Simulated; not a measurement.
# TiLu, PBE: a self-consistent calculation at fixed positions

Program: an electronic-structure code (development build), plane waves with its own PAW datasets. The cell is a known structure type with other elements put in, then strained and with its atoms displaced. It was generated, and needn't be a real material.

## Input

Lengths are in Å, energies in eV and positions fractional. Keys for the starting density, mixing and convergence are left out.

```yaml
crystal:
  lattice:
    - [-0.032617, 2.720778, 2.729949]
    - [2.684058, -0.008089, 2.70542]
    - [2.678298, 2.690488, -0.002328]
  atoms:
    - { symbol: Ti, position: [0.490934, 0.493916, 0.50596] }
    - { symbol: Lu, position: [0.995333, 0.016798, 0.002021] }
kpoints:
  mp_grid: { grid: [6, 6, 6], shift: [0.5, 0.0, 0.0] }
magnetization:
  spin_polarized: false
scf:
  occupations: { method: fermi_dirac }
  lower_state_search: "off"
hamiltonian:
  pseudopotentials: { kind: paw }
  xc: pbe
basis:
  ecutwfc: 420
```

## Result

- Free energy: -17229.6719 eV per cell, -8614.8359 eV per atom (its zero depends on the PAW datasets)
- Energy extrapolated to zero smearing: -17229.6059 eV per cell
- Valence electrons: 37
- k-points at the start of the run: 108
- Spin: not polarised

Electrons near each atom are the smooth valence density's integral over a sphere (radii in Å: Ti 1.40, Lu 1.40). The spheres may overlap, only waves up to 11 Å⁻¹ are summed, and the values aren't ionic charges.

| Atom | Electrons |
|---|---|
| Ti 1 | 11.15 |
| Lu 2 | 23.32 |

Long-wave Fourier components of the smooth valence density, as its integral over the cell times exp(-iG·r), in electrons:

| h k l | d, Å | Re | Im |
|---|---|---|---|
| 1 0 0 | 3.161 | 10.1 | 0.09 |
| 0 1 0 | 3.123 | 9.97 | -2.13 |
| 0 0 1 | 3.115 | 10.1 | 0.06 |
| 1 1 1 | 3.111 | 9.99 | -1.98 |
| 1 1 0 | 2.719 | 22.8 | -0.59 |
| 1 0 1 | 2.709 | 22.8 | 0.40 |
| 0 1 1 | 2.697 | 22.6 | -1.89 |
| 2 1 1 | 1.927 | 16.7 | -0.19 |
| 1 -1 0 | 1.925 | 16.6 | 1.71 |
| 1 0 -1 | 1.924 | 16.7 | 0.94 |
| 0 1 -1 | 1.911 | 16.5 | -0.76 |
| 1 2 1 | 1.905 | 16.3 | -1.86 |
| 1 1 2 | 1.898 | 16.4 | -1.11 |
| 2 1 0 | 1.648 | 6.26 | -1.02 |

This state isn't known to be the ground state.
